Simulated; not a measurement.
# RhFO2, PBE: a self-consistent calculation at fixed positions

Program: an electronic-structure code (development build), plane waves with its own PAW datasets. The cell is a known structure type with other elements put in, then strained and with its atoms displaced. It was generated, and needn't be a real material.

## Input

Lengths are in Å, energies in eV and positions fractional. Keys for the starting density, mixing and convergence are left out.

```yaml
crystal:
  lattice:
    - [3.096194, -0.050661, -0.048349]
    - [-1.591971, 2.590828, -0.006866]
    - [-1.639035, 0.823924, 4.763314]
  atoms:
    - { symbol: Rh, position: [0.977795, 0.908744, 0.022055] }
    - { symbol: F, position: [0.461131, 0.462102, 0.453298] }
    - { symbol: O, position: [0.280422, 0.870978, 0.770094] }
    - { symbol: O, position: [0.751306, 0.288813, 0.286181] }
kpoints:
  mp_grid: { grid: [7, 7, 4], shift: [0.0, 0.5, 0.5] }
magnetization:
  spin_polarized: false
scf:
  occupations: { method: fermi_dirac }
  lower_state_search: "off"
hamiltonian:
  pseudopotentials: { kind: paw }
  xc: pbe
basis:
  ecutwfc: 420
```

## Result

- Free energy: -8336.5529 eV per cell, -2084.1382 eV per atom (its zero depends on the PAW datasets)
- Energy extrapolated to zero smearing: -8336.5124 eV per cell
- Valence electrons: 36
- k-points at the start of the run: 98
- Spin: not polarised

Electrons near each atom are the smooth valence density's integral over a sphere (radii in Å: Rh 1.40, F 0.96, O 0.95). The spheres may overlap, only waves up to 11 Å⁻¹ are summed, and the values aren't ionic charges.

| Atom | Electrons |
|---|---|
| Rh 1 | 16.62 |
| F 2 | 6.60 |
| O 3 | 5.53 |
| O 4 | 5.51 |

Long-wave Fourier components of the smooth valence density, as its integral over the cell times exp(-iG·r), in electrons:

| h k l | d, Å | Re | Im |
|---|---|---|---|
| 0 0 1 | 4.747 | 7.02 | -3.55 |
| 1 -1 -1 | 2.650 | 3.41 | -1.87 |
| 1 0 0 | 2.549 | 3.56 | 0.12 |
| 0 1 0 | 2.534 | 4.54 | 2.92 |
| 1 -1 0 | 2.504 | 6.06 | -6.68 |
| 1 0 -1 | 2.483 | 5.94 | 1.65 |
| 0 1 1 | 2.393 | 6.14 | 10.3 |
| 0 0 2 | 2.373 | 5.34 | 2.66 |
| 1 -1 -2 | 2.162 | 15.7 | 0.93 |
| 0 1 -1 | 2.105 | 15.3 | 2.58 |
| 1 0 1 | 2.066 | 16.3 | 0.42 |
| 1 0 -2 | 1.964 | 3.45 | 4.30 |
| 1 -1 1 | 1.941 | 2.94 | -4.42 |
| 0 1 2 | 1.882 | 2.68 | -0.25 |

This state isn't known to be the ground state.
